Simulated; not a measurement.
# P2Se6Ni2, PBE: a self-consistent calculation at fixed positions

Program: an electronic-structure code (development build), plane waves with its own PAW datasets. The cell is a crystal's, with a point defect. It was generated, and needn't be a real material.

## Input

Lengths are in Å, energies in eV and positions fractional. Keys for the starting density, mixing and convergence are left out.

```yaml
crystal:
  lattice:
    - [6.208948, 0.097629, 0.035191]
    - [-3.019925, 5.582784, -0.019579]
    - [-3.039219, 1.825972, 6.358694]
  atoms:
    - { symbol: P, position: [0.553208, 0.453629, 0.672956] }
    - { symbol: Se, position: [0.815866, 0.180599, 0.501755] }
    - { symbol: Ni, position: [0.149094, 0.836748, 0.491683] }
    - { symbol: Se, position: [0.542738, 0.042066, 0.743447] }
    - { symbol: Se, position: [0.917567, 0.738352, 0.759405] }
    - { symbol: Se, position: [0.241226, 0.438567, 0.749488] }
    - { symbol: P, position: [0.46331, 0.581513, 0.319472] }
    - { symbol: Se, position: [0.418715, 0.91411, 0.239928] }
    - { symbol: Se, position: [0.083584, 0.251492, 0.213815] }
    - { symbol: Ni, position: [0.712369, 0.587643, 0.249406] }
kpoints:
  mp_grid: { grid: [4, 4, 3], shift: [0.0, 0.0, 0.0] }
magnetization:
  spin_polarized: false
scf:
  occupations: { method: fermi_dirac }
  lower_state_search: "off"
hamiltonian:
  pseudopotentials: { kind: paw }
  xc: pbe
basis:
  ecutwfc: 420
```

## Result

- Free energy: -46002.3812 eV per cell, -4600.2381 eV per atom (its zero depends on the PAW datasets)
- Energy extrapolated to zero smearing: -46002.2624 eV per cell
- Valence electrons: 142
- k-points at the start of the run: 26
- Spin: not polarised

Electrons near each atom are the smooth valence density's integral over a sphere (radii in Å: P 1.39, Se 1.40, Ni 1.38). The spheres may overlap, only waves up to 11 Å⁻¹ are summed, and the values aren't ionic charges.

| Atom | Electrons |
|---|---|
| P 1 | 4.94 |
| Se 2 | 14.79 |
| Ni 3 | 17.32 |
| Se 4 | 14.92 |
| Se 5 | 15.03 |
| Se 6 | 15.02 |
| P 7 | 6.03 |
| Se 8 | 15.14 |
| Se 9 | 14.83 |
| Ni 10 | 17.84 |

Long-wave Fourier components of the smooth valence density, as its integral over the cell times exp(-iG·r), in electrons:

| h k l | d, Å | Re | Im |
|---|---|---|---|
| 0 0 1 | 6.377 | -30.2 | -2.84 |
| 0 1 0 | 5.402 | 5.26 | 8.89 |
| 1 0 0 | 5.306 | 4.00 | -1.34 |
| 1 -1 -1 | 5.153 | 11.4 | 13.9 |
| 0 1 1 | 4.849 | -10.8 | -2.20 |
| 1 0 -1 | 4.753 | -12.0 | -4.62 |
| 1 -1 0 | 4.701 | -8.65 | -2.80 |
| 0 1 -1 | 3.647 | -10.8 | -4.85 |
| 1 0 1 | 3.628 | -5.23 | 2.35 |
| 1 -1 -2 | 3.552 | -21.8 | -4.64 |
| 1 1 0 | 3.256 | -7.53 | -6.78 |
| 0 0 2 | 3.188 | -45.9 | -4.83 |
| 1 -2 -1 | 3.169 | -4.56 | 2.77 |
| 0 1 2 | 3.163 | 8.50 | -6.77 |

This state isn't known to be the ground state.
